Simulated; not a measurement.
# K2Cr2S4, r2SCAN +U: a self-consistent calculation at fixed positions

Program: an electronic-structure code (development build), plane waves with its own PAW datasets. The cell is a known structure type with other elements put in, then strained and with its atoms displaced. It was generated, and needn't be a real material.

## Input

Lengths are in Å, energies in eV and positions fractional. Keys for the starting density, mixing and convergence are left out.

```yaml
crystal:
  lattice:
    - [4.375533, -0.006235, -0.007835]
    - [-0.007016, 4.921873, -0.014688]
    - [-0.017366, -0.028928, 9.704798]
  atoms:
    - { symbol: K, position: [0.251946, 0.753532, 0.326058] }
    - { symbol: K, position: [0.753654, 0.258435, 0.680895] }
    - { symbol: Cr, position: [0.755049, 0.259327, 0.097135] }
    - { symbol: Cr, position: [0.250182, 0.744712, 0.915943] }
    - { symbol: S, position: [0.741307, 0.752252, 0.052263] }
    - { symbol: S, position: [0.244788, 0.252703, 0.946156] }
    - { symbol: S, position: [0.743801, 0.251872, 0.345396] }
    - { symbol: S, position: [0.253577, 0.753944, 0.651241] }
kpoints:
  mp_grid: { grid: [4, 4, 2], shift: [0.5, 0.5, 0.5] }
magnetization:
  spin_polarized: true
scf:
  occupations: { method: fermi_dirac }
hamiltonian:
  pseudopotentials: { kind: paw }
  xc: r2scan
  hubbard: { projectors: atomic, sites: [{ species: Cr, l: d, u_eff: 4.02 }] }
basis:
  ecutwfc: 500
```

## Result

- Free energy: -13476.6221 eV per cell, -1684.5778 eV per atom (its zero depends on the PAW datasets)
- Energy extrapolated to zero smearing: -13476.5558 eV per cell
- Valence electrons: 70
- k-points at the start of the run: 16
- Spin: collinear
- Total spin moment of the cell: about 6.0 μB

Electrons near each atom are the smooth valence density's integral over a sphere (radii in Å: K 1.40, Cr 1.40, S 1.32). The spheres may overlap, only waves up to 11 Å⁻¹ are summed, and the values aren't ionic charges. The spin moments are the program's own, from other spheres that don't overlap.

| Atom | Electrons | Spin moment, μB |
|---|---|---|
| K 1 | 7.83 | -0.01 |
| K 2 | 7.82 | 0.00 |
| Cr 3 | 12.99 | 3.51 |
| Cr 4 | 12.98 | 3.54 |
| S 5 | 5.36 | -0.35 |
| S 6 | 5.35 | -0.36 |
| S 7 | 5.17 | -0.44 |
| S 8 | 5.13 | -0.51 |

Long-wave Fourier components of the smooth valence density, as the integral over the cell of the density times exp(-iG·r), in electrons:

| h k l | d, Å | Re | Im |
|---|---|---|---|
| 0 0 1 | 9.705 | 19.1 | -0.76 |
| 0 1 0 | 4.922 | -1.25 | 0.02 |
| 0 0 2 | 4.852 | 5.14 | -0.45 |
| 0 1 -1 | 4.400 | 3.72 | 0.36 |
| 0 1 1 | 4.379 | -5.37 | 0.02 |
| 1 0 0 | 4.375 | 0.06 | 0.00 |
| 1 0 -1 | 3.994 | -9.10 | -0.32 |
| 1 0 1 | 3.983 | 9.69 | 0.00 |
| 0 1 -2 | 3.466 | 16.8 | 1.67 |
| 0 1 2 | 3.445 | -17.4 | 2.50 |
| 1 -1 0 | 3.275 | -30.5 | 0.07 |
| 1 1 0 | 3.265 | 30.3 | -1.41 |
| 1 0 -2 | 3.255 | -24.3 | -1.61 |
| 1 0 2 | 3.244 | 24.4 | -2.26 |

This state isn't known to be the ground state.
